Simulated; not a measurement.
# ErO4Bi2B, r2SCAN: a self-consistent calculation at fixed positions

Program: an electronic-structure code (development build), plane waves with its own PAW datasets. The cell is a known structure type with other elements put in, then strained and with its atoms displaced. It was generated, and needn't be a real material.

## Input

Lengths are in Å, energies in eV and positions fractional. Keys for the starting density, mixing and convergence are left out.

```yaml
crystal:
  lattice:
    - [3.69507, 0.008283, 0.013862]
    - [0.008283, 3.662501, -0.006841]
    - [0.032033, -0.015809, 8.487982]
  atoms:
    - { symbol: Er, position: [0.022184, 0.013321, 0.002721] }
    - { symbol: O, position: [0.459888, 0.062223, 0.834297] }
    - { symbol: O, position: [0.989709, 0.526155, 0.847103] }
    - { symbol: O, position: [0.490925, 0.9554, 0.156807] }
    - { symbol: O, position: [0.031018, 0.495448, 0.139823] }
    - { symbol: Bi, position: [0.525909, 0.536966, 0.73452] }
    - { symbol: Bi, position: [0.485408, 0.523824, 0.258682] }
    - { symbol: B, position: [0.054157, 0.990874, 0.506619] }
kpoints:
  mp_grid: { grid: [5, 5, 2], shift: [0.0, 0.5, 0.5] }
magnetization:
  spin_polarized: false
scf:
  occupations: { method: fermi_dirac }
  lower_state_search: standard
hamiltonian:
  pseudopotentials: { kind: paw }
  xc: r2scan
basis:
  ecutwfc: 500
```

## Result

- Free energy: -39344.4964 eV per cell, -4918.0620 eV per atom (its zero depends on the PAW datasets)
- Energy extrapolated to zero smearing: -39344.2823 eV per cell
- Valence electrons: 79
- k-points at the start of the run: 25
- Spin: not polarised

Electrons near each atom are the smooth valence density's integral over a sphere (radii in Å: Er 1.40, O 0.95, Bi 1.40, B 1.15). The spheres may overlap, only waves up to 11 Å⁻¹ are summed, and the values aren't ionic charges.

| Atom | Electrons |
|---|---|
| Er 1 | 20.45 |
| O 2 | 5.92 |
| O 3 | 5.90 |
| O 4 | 6.01 |
| O 5 | 5.93 |
| Bi 6 | 13.25 |
| Bi 7 | 13.48 |
| B 8 | 2.02 |

Long-wave Fourier components of the smooth valence density, as its integral over the cell times exp(-iG·r), in electrons:

| h k l | d, Å | Re | Im |
|---|---|---|---|
| 0 0 1 | 8.488 | 29.0 | 0.19 |
| 0 0 2 | 4.244 | -8.63 | -2.12 |
| 1 0 0 | 3.695 | -0.84 | -4.35 |
| 0 1 0 | 3.663 | -1.02 | 2.41 |
| 1 0 1 | 3.397 | 14.0 | -2.74 |
| 1 0 -1 | 3.379 | 18.8 | -3.18 |
| 0 1 -1 | 3.367 | 13.4 | -1.28 |
| 0 1 1 | 3.358 | 15.8 | -1.71 |
| 0 0 3 | 2.829 | -0.30 | -2.10 |
| 1 0 2 | 2.797 | 30.3 | -1.85 |
| 0 1 -2 | 2.778 | 25.5 | -3.53 |
| 1 0 -2 | 2.776 | 30.4 | -2.32 |
| 0 1 2 | 2.768 | 29.3 | -3.71 |
| 1 1 0 | 2.607 | 10.4 | -5.82 |

This state isn't known to be the ground state.
